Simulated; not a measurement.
# Tl2Hf2Se4, a composed functional: a self-consistent calculation at fixed positions

Program: an electronic-structure code (development build), plane waves with its own PAW datasets. The cell is a known structure type with other elements put in, then strained and with its atoms displaced. It was generated, and needn't be a real material.

## Input

Lengths are in Å, energies in eV and positions fractional. Keys for the starting density, mixing and convergence are left out.

```yaml
crystal:
  lattice:
    - [-0.069556, -0.005793, 6.328821]
    - [4.124337, -4.108788, 3.1244]
    - [4.090397, 4.00529, -3.21169]
  atoms:
    - { symbol: Tl, position: [0.235187, 0.007209, 0.976938] }
    - { symbol: Tl, position: [0.717978, 0.988998, 0.982691] }
    - { symbol: Hf, position: [0.730315, 0.518741, 0.497741] }
    - { symbol: Hf, position: [0.253171, 0.506096, 0.507985] }
    - { symbol: Se, position: [0.671987, 0.508139, 0.832175] }
    - { symbol: Se, position: [0.175125, 0.196895, 0.53246] }
    - { symbol: Se, position: [0.306534, 0.509837, 0.185833] }
    - { symbol: Se, position: [0.850792, 0.813918, 0.485229] }
kpoints:
  mp_grid: { grid: [4, 3, 3], shift: [0.0, 0.0, 0.0] }
magnetization:
  spin_polarized: false
scf:
  occupations: { method: methfessel_paxton, width: 0.227 }
  lower_state_search: "off"
hamiltonian:
  pseudopotentials: { kind: paw }
  xc:
    exchange: { pbe: { weight: 1.0, kappa: 1.193, mu: 0.1842 } }
    correlation: { pbe: { weight: 1.0, beta: 0.0564 } }
basis:
  ecutwfc: 420
```

## Result

- Free energy: -75997.3802 eV per cell, -9499.6725 eV per atom (its zero depends on the PAW datasets)
- Energy extrapolated to zero smearing: -75997.3781 eV per cell
- Valence electrons: 142
- k-points at the start of the run: 19
- Spin: not polarised

Electrons near each atom are the smooth valence density's integral over a sphere (radii in Å: Tl 1.40, Hf 1.40, Se 1.40). The spheres may overlap, only waves up to 11 Å⁻¹ are summed, and the values aren't ionic charges.

| Atom | Electrons |
|---|---|
| Tl 1 | 11.19 |
| Tl 2 | 11.21 |
| Hf 3 | 24.31 |
| Hf 4 | 24.58 |
| Se 5 | 15.30 |
| Se 6 | 15.29 |
| Se 7 | 15.39 |
| Se 8 | 15.35 |

Long-wave Fourier components of the smooth valence density, as its integral over the cell times exp(-iG·r), in electrons:

| h k l | d, Å | Re | Im |
|---|---|---|---|
| 0 1 0 | 5.843 | -42.6 | 5.08 |
| 0 0 1 | 5.697 | -40.0 | 4.35 |
| 1 0 -1 | 5.066 | -0.07 | 2.77 |
| 1 1 -1 | 4.993 | -6.68 | -2.09 |
| 1 0 0 | 4.983 | -1.08 | -2.30 |
| 1 1 0 | 4.960 | -5.91 | 1.73 |
| 0 1 1 | 4.106 | 42.0 | 0.30 |
| 0 1 -1 | 4.053 | 34.3 | -4.73 |
| 1 -1 -1 | 3.221 | -39.1 | -3.25 |
| 1 -1 0 | 3.186 | 35.5 | 0.66 |
| 1 0 -2 | 3.174 | 37.1 | 4.56 |
| 1 2 0 | 3.169 | -33.1 | 3.16 |
| 1 2 -1 | 3.165 | 32.4 | -1.91 |
| 2 1 -1 | 3.164 | -5.75 | -4.35 |

This state isn't known to be the ground state.
